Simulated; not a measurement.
# Pt8Bi16, PBEsol: a self-consistent calculation at fixed positions

Program: an electronic-structure code (development build), plane waves with its own PAW datasets. The cell is a slab in vacuum. It was generated, and needn't be a real material.

## Input

Lengths are in Å, energies in eV and positions fractional. Keys for the starting density, mixing and convergence are left out.

```yaml
crystal:
  lattice:
    - [9.429651, 0.0, 0.0]
    - [0.333351, -6.571908, 0.0]
    - [0.0, 0.0, 21.81948]
  atoms:
    - { symbol: Pt, position: [0.173976, 0.966622, 0.096423] }
    - { symbol: Pt, position: [0.68945, 0.98539, 0.310745] }
    - { symbol: Pt, position: [0.93992, 0.503287, 0.185717] }
    - { symbol: Pt, position: [0.442943, 0.486943, 0.414727] }
    - { symbol: Pt, position: [0.680185, 0.012046, 0.090541] }
    - { symbol: Pt, position: [0.216235, 0.008009, 0.307281] }
    - { symbol: Pt, position: [0.44794, 0.497176, 0.183625] }
    - { symbol: Pt, position: [0.944314, 0.496784, 0.417039] }
    - { symbol: Bi, position: [0.56248, 0.339397, 0.091756] }
    - { symbol: Bi, position: [0.096391, 0.340951, 0.315329] }
    - { symbol: Bi, position: [0.546973, 0.895479, 0.199683] }
    - { symbol: Bi, position: [0.082607, 0.905758, 0.420564] }
    - { symbol: Bi, position: [0.208749, 0.588555, 0.140295] }
    - { symbol: Bi, position: [0.696947, 0.604853, 0.374672] }
    - { symbol: Bi, position: [0.949758, 0.127368, 0.142637] }
    - { symbol: Bi, position: [0.445784, 0.113674, 0.37441] }
    - { symbol: Bi, position: [0.764344, 0.639745, 0.091356] }
    - { symbol: Bi, position: [0.343692, 0.653154, 0.313292] }
    - { symbol: Bi, position: [0.331214, 0.114939, 0.197117] }
    - { symbol: Bi, position: [0.829071, 0.119482, 0.412763] }
    - { symbol: Bi, position: [0.176256, 0.399196, 0.039992] }
    - { symbol: Bi, position: [0.697215, 0.335434, 0.254097] }
    - { symbol: Bi, position: [0.404812, 0.92525, 0.028452] }
    - { symbol: Bi, position: [0.949112, 0.870244, 0.237691] }
kpoints:
  mp_grid: { grid: [2, 3, 1], shift: [0.5, 0.5, 0.0] }
magnetization:
  spin_polarized: false
scf:
  occupations: { method: fermi_dirac }
  lower_state_search: "off"
hamiltonian:
  pseudopotentials: { kind: paw }
  xc: pbesol
basis:
  ecutwfc: 420
```

## Result

- Free energy: -294932.4901 eV per cell, -12288.8538 eV per atom (its zero depends on the PAW datasets)
- Energy extrapolated to zero smearing: -294932.2503 eV per cell
- Valence electrons: 384
- k-points at the start of the run: 3
- Spin: not polarised

Electrons near each atom are the smooth valence density's integral over a sphere (radii in Å: Pt 1.40, Bi 1.40). The spheres may overlap, only waves up to 11 Å⁻¹ are summed, and the values aren't ionic charges.

| Atom | Electrons |
|---|---|
| Pt 1 | 17.10 |
| Pt 2 | 17.04 |
| Pt 3 | 17.02 |
| Pt 4 | 16.97 |
| Pt 5 | 17.22 |
| Pt 6 | 17.28 |
| Pt 7 | 17.22 |
| Pt 8 | 16.92 |
| Bi 9 | 13.19 |
| Bi 10 | 12.92 |
| Bi 11 | 13.08 |
| Bi 12 | 12.85 |
| Bi 13 | 13.17 |
| Bi 14 | 12.90 |
| Bi 15 | 13.09 |
| Bi 16 | 12.87 |
| Bi 17 | 12.94 |
| Bi 18 | 12.92 |
| Bi 19 | 13.11 |
| Bi 20 | 12.92 |
| Bi 21 | 12.89 |
| Bi 22 | 12.84 |
| Bi 23 | 12.77 |
| Bi 24 | 12.92 |

Long-wave Fourier components of the smooth valence density, as its integral over the cell times exp(-iG·r), in electrons:

| h k l | d, Å | Re | Im |
|---|---|---|---|
| 0 0 1 | 21.820 | 24.6 | -269 |
| 0 0 2 | 10.910 | -43.5 | -14.3 |
| 1 0 0 | 9.418 | -9.01 | -6.28 |
| 1 0 1 | 8.646 | -14.4 | -7.58 |
| 1 0 -1 | 8.646 | -13.3 | -20.1 |
| 0 0 3 | 7.273 | 5.85 | -88.2 |
| 1 0 2 | 7.129 | -1.01 | 0.78 |
| 1 0 -2 | 7.129 | 7.10 | -6.35 |
| 0 1 0 | 6.572 | 11.0 | -8.71 |
| 0 1 1 | 6.293 | 6.66 | -7.63 |
| 0 1 -1 | 6.293 | 19.0 | 10.5 |
| 1 0 3 | 5.756 | -9.16 | -15.9 |
| 1 0 -3 | 5.756 | -23.8 | -9.16 |
| 0 1 2 | 5.629 | -5.10 | -2.14 |

This state isn't known to be the ground state.
